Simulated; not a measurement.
# NaMnCo2F6, r2SCAN +U: a self-consistent calculation at fixed positions

Program: an electronic-structure code (development build), plane waves with its own PAW datasets. The cell is a known structure type with other elements put in, at an estimated volume. It was generated, and needn't be a real material.

## Input

Lengths are in Å, energies in eV and positions fractional. Keys for the starting density, mixing and convergence are left out.

```yaml
crystal:
  lattice:
    - [0.0, 3.668679, 3.668679]
    - [3.668679, 0.0, 3.668679]
    - [3.668679, 3.668679, 0.0]
  atoms:
    - { symbol: Na, position: [0.5, 0.5, 0.5] }
    - { symbol: Mn, position: [0.0, 0.0, 0.0], spin: 4.5 }
    - { symbol: Co, position: [0.25, 0.25, 0.25], spin: 3.0 }
    - { symbol: Co, position: [0.75, 0.75, 0.75], spin: 3.0 }
    - { symbol: F, position: [0.766, 0.234, 0.234] }
    - { symbol: F, position: [0.234, 0.766, 0.234] }
    - { symbol: F, position: [0.234, 0.766, 0.766] }
    - { symbol: F, position: [0.766, 0.234, 0.766] }
    - { symbol: F, position: [0.234, 0.234, 0.766] }
    - { symbol: F, position: [0.766, 0.766, 0.234] }
kpoints:
  mp_grid: { grid: [4, 4, 4], shift: [0.0, 0.0, 0.0] }
magnetization:
  spin_polarized: true
  magnetic_field: -55.07
scf:
  occupations: { method: fermi_dirac }
hamiltonian:
  pseudopotentials: { kind: paw }
  xc: r2scan
  hubbard:
    projectors: all-electron-ortho-atomic
    sites:
      - { species: Co, l: d, u_eff: 4.14 }
      - { species: Mn, l: d, u_eff: 2.61 }
basis:
  ecutwfc: 500
```

## Result

- Free energy: -20510.0179 eV per cell, -2051.0018 eV per atom (its zero depends on the PAW datasets)
- Energy extrapolated to zero smearing: -20510.0143 eV per cell
- Valence electrons: 100
- k-points at the start of the run: 36 (the crystal's symmetry wasn't imposed)
- Spin: collinear
- Total spin moment of the cell: about -6.0 μB

Electrons near each atom are the smooth valence density's integral over a sphere (radii in Å: Na 1.40, Mn 1.40, Co 1.39, F 0.96). The spheres may overlap, only waves up to 11 Å⁻¹ are summed, and the values aren't ionic charges. The spin moments are the program's own, from other spheres that don't overlap.

| Atom | Electrons | Spin moment, μB |
|---|---|---|
| Na 1 | 9.79 | 0.00 |
| Mn 2 | 18.63 | -1.54 |
| Co 3 | 15.88 | -1.91 |
| Co 4 | 15.88 | -1.91 |
| F 5 | 6.88 | -0.01 |
| F 6 | 6.87 | -0.02 |
| F 7 | 6.88 | -0.01 |
| F 8 | 6.87 | -0.02 |
| F 9 | 6.87 | -0.02 |
| F 10 | 6.87 | -0.02 |

Long-wave Fourier components of the smooth valence density, as its integral over the cell times exp(-iG·r), in electrons:

| h k l | d, Å | Re | Im |
|---|---|---|---|
| 0 1 0 | 4.236 | 8.21 | 0.00 |
| 1 0 0 | 4.236 | 8.23 | 0.00 |
| 0 0 1 | 4.236 | 8.21 | 0.00 |
| 1 1 1 | 4.236 | 8.24 | 0.00 |
| 1 1 0 | 3.669 | 3.36 | 0.00 |
| 0 1 1 | 3.669 | 3.29 | 0.00 |
| 1 0 1 | 3.669 | 3.36 | 0.00 |
| 1 2 1 | 2.594 | 29.4 | 0.00 |
| 1 -1 0 | 2.594 | 29.4 | 0.00 |
| 2 1 1 | 2.594 | 29.5 | 0.00 |
| 0 1 -1 | 2.594 | 29.4 | 0.00 |
| 1 0 -1 | 2.594 | 29.4 | 0.00 |
| 1 1 2 | 2.594 | 29.4 | 0.00 |
| 1 2 0 | 2.212 | 1.66 | 0.00 |

This state isn't known to be the ground state.
